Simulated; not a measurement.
# Bi2Pt, r2SCAN: a self-consistent calculation at fixed positions

Program: an electronic-structure code (development build), plane waves with its own PAW datasets. The cell is a known structure type with other elements put in, at an estimated volume. It was generated, and needn't be a real material.

## Input

Lengths are in Å, energies in eV and positions fractional. Keys for the starting density, mixing and convergence are left out.

```yaml
crystal:
  lattice:
    - [3.98288, 0.0, 0.0]
    - [-1.99144, 3.449276, 0.0]
    - [0.0, 0.0, 5.375574]
  atoms:
    - { symbol: Bi, position: [0.3333, 0.6667, 0.255] }
    - { symbol: Bi, position: [0.6667, 0.3333, 0.745] }
    - { symbol: Pt, position: [0.0, 0.0, 0.0] }
kpoints:
  mp_grid: { grid: [5, 5, 4], shift: [0.0, 0.0, 0.5] }
magnetization:
  spin_polarized: false
scf:
  occupations: { method: fermi_dirac, width: 0.0831 }
  lower_state_search: "off"
hamiltonian:
  pseudopotentials: { kind: paw }
  xc: r2scan
basis:
  ecutwfc: 500
```

## Result

- Free energy: -37359.3220 eV per cell, -12453.1073 eV per atom (its zero depends on the PAW datasets)
- Energy extrapolated to zero smearing: -37359.3110 eV per cell
- Valence electrons: 48
- k-points at the start of the run: 30
- Spin: not polarised

Electrons near each atom are the smooth valence density's integral over a sphere (radii in Å: Bi 1.40, Pt 1.40). The spheres may overlap, only waves up to 11 Å⁻¹ are summed, and the values aren't ionic charges.

| Atom | Electrons |
|---|---|
| Bi 1 | 12.95 |
| Bi 2 | 12.95 |
| Pt 3 | 17.34 |

Long-wave Fourier components of the smooth valence density, as the integral over the cell of the density times exp(-iG·r), in electrons:

| h k l | d, Å | Re | Im |
|---|---|---|---|
| 0 0 1 | 5.376 | 14.5 | 0.00 |
| 0 1 0 | 3.449 | 3.25 | 0.00 |
| 1 0 0 | 3.449 | 3.25 | 0.00 |
| 1 -1 0 | 3.449 | 3.24 | 0.00 |
| 0 1 1 | 2.903 | 24.0 | 0.00 |
| 0 1 -1 | 2.903 | -2.36 | 0.00 |
| 1 0 1 | 2.903 | -2.36 | 0.00 |
| 1 0 -1 | 2.903 | 24.0 | 0.00 |
| 1 -1 1 | 2.903 | 24.0 | 0.00 |
| 1 -1 -1 | 2.903 | -2.35 | 0.00 |
| 0 0 2 | 2.688 | -4.10 | 0.00 |
| 0 1 2 | 2.120 | 11.3 | 0.00 |
| 0 1 -2 | 2.120 | 12.4 | 0.00 |
| 1 0 2 | 2.120 | 12.4 | 0.00 |

This state isn't known to be the ground state.
